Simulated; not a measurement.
# BaTl2Sn2, PBE: a self-consistent calculation at fixed positions

Program: an electronic-structure code (development build), plane waves with its own PAW datasets. The cell is a known structure type with other elements put in, at an estimated volume. It was generated, and needn't be a real material.

## Input

Lengths are in Å, energies in eV and positions fractional. Keys for the starting density, mixing and convergence are left out.

```yaml
crystal:
  lattice:
    - [0.0, 5.063133, 0.0]
    - [5.063133, 0.0, 0.0]
    - [2.531567, 2.531567, -5.973655]
  atoms:
    - { symbol: Ba, position: [0.0, 0.0, 0.0] }
    - { symbol: Tl, position: [0.75, 0.25, 0.5] }
    - { symbol: Tl, position: [0.25, 0.75, 0.5] }
    - { symbol: Sn, position: [0.376, 0.376, 0.248] }
    - { symbol: Sn, position: [0.624, 0.624, 0.752] }
kpoints:
  mp_grid: { grid: [4, 4, 3], shift: [0.5, 0.5, 0.0] }
magnetization:
  spin_polarized: false
scf:
  occupations: { method: fermi_dirac }
  lower_state_search: "off"
hamiltonian:
  pseudopotentials: { kind: paw }
  xc: pbe
basis:
  ecutwfc: 420
```

## Result

- Free energy: -40887.2846 eV per cell, -8177.4569 eV per atom (its zero depends on the PAW datasets)
- Energy extrapolated to zero smearing: -40887.2351 eV per cell
- Valence electrons: 64
- k-points at the start of the run: 16
- Spin: not polarised

Electrons near each atom are the smooth valence density's integral over a sphere (radii in Å: Ba 1.40, Tl 1.40, Sn 1.40). The spheres may overlap, only waves up to 11 Å⁻¹ are summed, and the values aren't ionic charges.

| Atom | Electrons |
|---|---|
| Ba 1 | 7.33 |
| Tl 2 | 11.41 |
| Tl 3 | 11.41 |
| Sn 4 | 12.29 |
| Sn 5 | 12.29 |

Long-wave Fourier components of the smooth valence density, as its integral over the cell times exp(-iG·r), in electrons:

| h k l | d, Å | Re | Im |
|---|---|---|---|
| 0 0 1 | 5.974 | -14.2 | 0.00 |
| 0 1 0 | 4.662 | -9.51 | 0.00 |
| 0 1 1 | 4.662 | -9.51 | 0.00 |
| 1 0 0 | 4.662 | -9.51 | 0.00 |
| 1 0 1 | 4.662 | -9.51 | 0.00 |
| 1 1 1 | 3.580 | 6.74 | 0.00 |
| 1 -1 0 | 3.580 | 6.73 | 0.00 |
| 0 1 2 | 3.130 | 15.4 | 0.00 |
| 0 1 -1 | 3.130 | 15.4 | 0.00 |
| 1 0 2 | 3.130 | 15.4 | 0.00 |
| 1 0 -1 | 3.130 | 15.4 | 0.00 |
| 1 1 0 | 3.071 | 17.9 | 0.00 |
| 1 1 2 | 3.071 | 17.9 | 0.00 |
| 1 -1 1 | 3.071 | 17.9 | 0.00 |

This state isn't known to be the ground state.
